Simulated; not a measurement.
# In2Ge2, a composed functional: a self-consistent calculation at fixed positions

Program: an electronic-structure code (development build), plane waves with its own PAW datasets. The cell is a known structure type with other elements put in, then strained and with its atoms displaced. It was generated, and needn't be a real material.

## Input

Lengths are in Å, energies in eV and positions fractional. Keys for the starting density, mixing and convergence are left out.

```yaml
crystal:
  lattice:
    - [3.826532, -0.057317, -0.084111]
    - [-1.962904, 3.50388, 0.028661]
    - [-0.135535, -0.024922, 6.318781]
  atoms:
    - { symbol: In, position: [0.350401, 0.676093, 0.003609] }
    - { symbol: In, position: [0.709805, 0.342556, 0.494813] }
    - { symbol: Ge, position: [0.346275, 0.657148, 0.369272] }
    - { symbol: Ge, position: [0.65528, 0.302844, 0.879538] }
kpoints:
  mp_grid: { grid: [3, 3, 2], shift: [0, 0, 0] }
magnetization:
  spin_polarized: false
scf:
  occupations: { method: fermi_dirac, width: 0.0697 }
hamiltonian:
  pseudopotentials: { kind: paw }
  xc: { exchange: pbesol, correlation: pbesol, exx: { coeff: 0.115 } }
basis:
  ecutwfc: 420
```

## Result

The hybrid ran on the mesh above. Its free energy and density were then corrected to a 5×5×3 mesh, by adding the change that a PBEsol run showed between the two meshes.

- Free energy: -19587.5526 eV per cell, -4896.8882 eV per atom (its zero depends on the PAW datasets)
- Valence electrons: 54
- k-points at the start of the run: 10
- Spin: not polarised

Electrons near each atom are the smooth valence density's integral over a sphere (radii in Å: In 1.40, Ge 1.40). The spheres may overlap, only waves up to 11 Å⁻¹ are summed, and the values aren't ionic charges.

| Atom | Electrons |
|---|---|
| In 1 | 12.02 |
| In 2 | 11.97 |
| Ge 3 | 13.48 |
| Ge 4 | 13.37 |

Long-wave Fourier components of the smooth valence density, as its integral over the cell times exp(-iG·r), in electrons:

| h k l | d, Å | Re | Im |
|---|---|---|---|
| 0 0 1 | 6.314 | 0.58 | -1.20 |
| 0 1 0 | 3.474 | -17.7 | -0.65 |
| 1 -1 0 | 3.392 | -19.5 | 2.58 |
| 1 0 0 | 3.308 | -18.4 | 1.36 |
| 0 0 2 | 3.157 | 15.6 | 20.0 |
| 0 1 -1 | 3.055 | -10.2 | -1.03 |
| 0 1 1 | 3.033 | 14.4 | 2.89 |
| 1 -1 -1 | 3.032 | -12.1 | 1.68 |
| 1 0 -1 | 2.982 | 8.46 | -2.56 |
| 1 -1 1 | 2.946 | 11.6 | -0.63 |
| 1 0 1 | 2.881 | -13.7 | -1.46 |
| 1 -1 -2 | 2.352 | -6.15 | 8.10 |
| 0 1 -2 | 2.347 | -7.09 | 6.68 |
| 1 0 -2 | 2.333 | -4.13 | 10.9 |

This state isn't known to be the ground state.
